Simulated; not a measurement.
# NCu, PBE: a self-consistent calculation at fixed positions

Program: an electronic-structure code (development build), plane waves with its own PAW datasets. The cell is a known structure type with other elements put in, at an estimated volume. It was generated, and needn't be a real material.

## Input

Lengths are in Å, energies in eV and positions fractional. Keys for the starting density, mixing and convergence are left out.

```yaml
crystal:
  lattice:
    - [0.0, 1.93837064, 1.93837064]
    - [1.93837064, 0.0, 1.93837064]
    - [1.93837064, 1.93837064, 0.0]
  atoms:
    - { symbol: "N", position: [0.5, 0.5, 0.5] }
    - { symbol: Cu, position: [0.0, 0.0, 0.0], spin: 1, spin_axis: [1.0, 0.0, 0.0] }
kpoints:
  mp_grid: { grid: [8, 8, 8], shift: [0.0, 0.0, 0.0] }
magnetization:
  noncollinear: true
  spin_orbit: false
  spin_spiral: { q: [-0.122, -0.307, 0.447] }
scf:
  occupations: { method: fermi_dirac, width: 0.0365 }
hamiltonian:
  pseudopotentials: { kind: paw }
  xc: pbe
basis:
  ecutwfc: 420
```

## Result

- Free energy: -7006.3936 eV per cell, -3503.1968 eV per atom (its zero depends on the PAW datasets)
- Energy extrapolated to zero smearing: -7006.3914 eV per cell
- Valence electrons: 24
- k-points at the start of the run: 260
- Spin: spinor wavefunctions, with every site's spin moment under 0.01 μB

Electrons near each atom are the smooth valence density's integral over a sphere (radii in Å: N 1.02, Cu 1.40). The spheres may overlap, only waves up to 11 Å⁻¹ are summed, and the values aren't ionic charges.

| Atom | Electrons |
|---|---|
| N 1 | 5.08 |
| Cu 2 | 20.25 |

Long-wave Fourier components of the smooth valence density, as its integral over the cell times exp(-iG·r), in electrons:

| h k l | d, Å | Re | Im |
|---|---|---|---|
| 0 0 1 | 2.238 | 9.81 | 0.00 |
| 0 1 0 | 2.238 | 9.81 | 0.00 |
| 1 0 0 | 2.238 | 9.81 | 0.00 |
| 1 1 1 | 2.238 | 9.81 | 0.00 |
| 0 1 1 | 1.938 | 13.0 | 0.00 |
| 1 0 1 | 1.938 | 13.0 | 0.00 |
| 1 1 0 | 1.938 | 13.0 | 0.00 |
| 0 1 -1 | 1.371 | 8.40 | 0.00 |
| 1 0 -1 | 1.371 | 8.40 | 0.00 |
| 1 1 2 | 1.371 | 8.40 | 0.00 |
| 1 -1 0 | 1.371 | 8.40 | 0.00 |
| 1 2 1 | 1.371 | 8.40 | 0.00 |
| 2 1 1 | 1.371 | 8.40 | 0.00 |
| 0 1 2 | 1.169 | 5.54 | 0.00 |

This state isn't known to be the ground state.
